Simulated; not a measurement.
# SiF, a composed functional: a self-consistent calculation at fixed positions

Program: an electronic-structure code (development build), plane waves with its own PAW datasets. The system is an isolated atom, molecule or cluster in a periodic box.

## Input

Lengths are in Å, energies in eV and positions fractional. Keys for the starting density, mixing and convergence are left out.

```yaml
crystal:
  lattice:
    - [11.164655, 0.0, 0.0]
    - [0.0, 11.164655, 0.0]
    - [0.0, 0.0, 11.164655]
  atoms:
    - { symbol: Si, position: [0.5, 0.5, 0.377604205], spin: 1.0 }
    - { symbol: F, position: [0.5, 0.5, 0.622395795], spin: 1.0 }
kpoints:
  mp_grid: { grid: [1, 1, 1], shift: [0, 0, 0] }
magnetization:
  spin_polarized: true
scf:
  occupations: { method: gaussian, width: 0.0161 }
hamiltonian:
  pseudopotentials: { kind: paw }
  xc:
    exchange: pbe
    correlation: pbe
    exx: { coeff: 0.389, omega: 0.191 }
basis:
  ecutwfc: 420
total_charge: -1
```

## Result

- Free energy: -1442.5053 eV per cell, -721.2527 eV per atom (its zero depends on the PAW datasets)
- Valence electrons: 12
- k-points at the start of the run: 1
- Spin: collinear
- Total spin moment of the cell: about 2.0 μB

Electrons near each atom are the smooth valence density's integral over a sphere (radii in Å: Si 1.40, F 0.96). The spheres may overlap, only waves up to 11 Å⁻¹ are summed, and the values aren't ionic charges. The spin moments are the program's own, from other spheres that don't overlap.

| Atom | Electrons | Spin moment, μB |
|---|---|---|
| Si 1 | 2.55 | 0.78 |
| F 2 | 6.64 | -0.01 |

Long-wave Fourier components of the smooth valence density, as its integral over the cell times exp(-iG·r), in electrons:

| h k l | d, Å | Re | Im |
|---|---|---|---|
| 0 0 1 | 11.165 | -8.10 | 2.50 |
| 0 1 0 | 11.165 | -11.3 | 0.00 |
| 1 0 0 | 11.165 | -11.3 | 0.00 |
| 0 1 1 | 7.895 | 7.65 | -2.69 |
| 0 1 -1 | 7.895 | 7.65 | 2.69 |
| 1 0 1 | 7.895 | 7.65 | -2.69 |
| 1 0 -1 | 7.895 | 7.65 | 2.69 |
| 1 1 0 | 7.895 | 10.6 | 0.00 |
| 1 -1 0 | 7.895 | 10.6 | 0.00 |
| 1 1 1 | 6.446 | -7.24 | 2.85 |
| 1 1 -1 | 6.446 | -7.24 | -2.85 |
| 1 -1 1 | 6.446 | -7.24 | 2.85 |
| 1 -1 -1 | 6.446 | -7.24 | -2.85 |
| 0 0 2 | 5.582 | 0.08 | -4.08 |

This state isn't known to be the ground state.
